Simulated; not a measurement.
# Cl6TeAs2, PBE: a self-consistent calculation at fixed positions

Program: an electronic-structure code (development build), plane waves with its own PAW datasets. The cell is a known structure type with other elements put in, then strained and with its atoms displaced. It was generated, and needn't be a real material.

## Input

Lengths are in Å, energies in eV and positions fractional. Keys for the starting density, mixing and convergence are left out.

```yaml
crystal:
  lattice:
    - [0.042181, 5.038666, 5.186935]
    - [4.958117, 0.064882, 5.164234]
    - [4.975877, 5.033726, 0.047121]
  atoms:
    - { symbol: Cl, position: [0.740335, 0.250554, 0.27005] }
    - { symbol: Cl, position: [0.260032, 0.77185, 0.242751] }
    - { symbol: Cl, position: [0.203338, 0.791154, 0.760954] }
    - { symbol: Cl, position: [0.760158, 0.232071, 0.746278] }
    - { symbol: Cl, position: [0.229725, 0.251029, 0.748227] }
    - { symbol: Cl, position: [0.706662, 0.790447, 0.241543] }
    - { symbol: Te, position: [0.969546, 0.028366, 0.032158] }
    - { symbol: As, position: [0.262534, 0.229602, 0.248927] }
    - { symbol: As, position: [0.718794, 0.739189, 0.769465] }
kpoints:
  mp_grid: { grid: [3, 3, 3], shift: [0.5, 0.5, 0.5] }
magnetization:
  spin_polarized: false
scf:
  occupations: { method: fermi_dirac }
  lower_state_search: "off"
hamiltonian:
  pseudopotentials: { kind: paw }
  xc: pbe
basis:
  ecutwfc: 420
```

## Result

- Free energy: -23166.4504 eV per cell, -2574.0500 eV per atom (its zero depends on the PAW datasets)
- Energy extrapolated to zero smearing: -23166.2653 eV per cell
- Valence electrons: 88
- k-points at the start of the run: 14
- Spin: not polarised

Electrons near each atom are the smooth valence density's integral over a sphere (radii in Å: Cl 1.28, Te 1.40, As 1.40). The spheres may overlap, only waves up to 11 Å⁻¹ are summed, and the values aren't ionic charges.

| Atom | Electrons |
|---|---|
| Cl 1 | 6.25 |
| Cl 2 | 6.13 |
| Cl 3 | 6.15 |
| Cl 4 | 6.13 |
| Cl 5 | 6.12 |
| Cl 6 | 6.10 |
| Te 7 | 14.02 |
| As 8 | 13.26 |
| As 9 | 13.26 |

Long-wave Fourier components of the smooth valence density, as its integral over the cell times exp(-iG·r), in electrons:

| h k l | d, Å | Re | Im |
|---|---|---|---|
| 1 1 1 | 5.869 | 13.0 | -2.20 |
| 1 0 0 | 5.803 | 9.96 | 2.33 |
| 0 0 1 | 5.798 | 14.7 | -2.58 |
| 0 1 0 | 5.769 | 18.1 | -2.60 |
| 1 1 0 | 5.152 | -1.06 | -4.84 |
| 1 0 1 | 5.003 | -1.99 | 3.52 |
| 0 1 1 | 4.946 | -2.22 | -4.02 |
| 2 1 1 | 3.614 | 23.4 | 2.80 |
| 1 2 1 | 3.576 | 22.6 | 1.84 |
| 0 1 -1 | 3.565 | 23.5 | 5.12 |
| 1 0 -1 | 3.559 | 22.6 | 1.93 |
| 1 1 2 | 3.538 | 22.7 | -0.66 |
| 1 -1 0 | 3.496 | 22.6 | 3.51 |
| 2 2 1 | 3.106 | 4.09 | -2.26 |

This state isn't known to be the ground state.
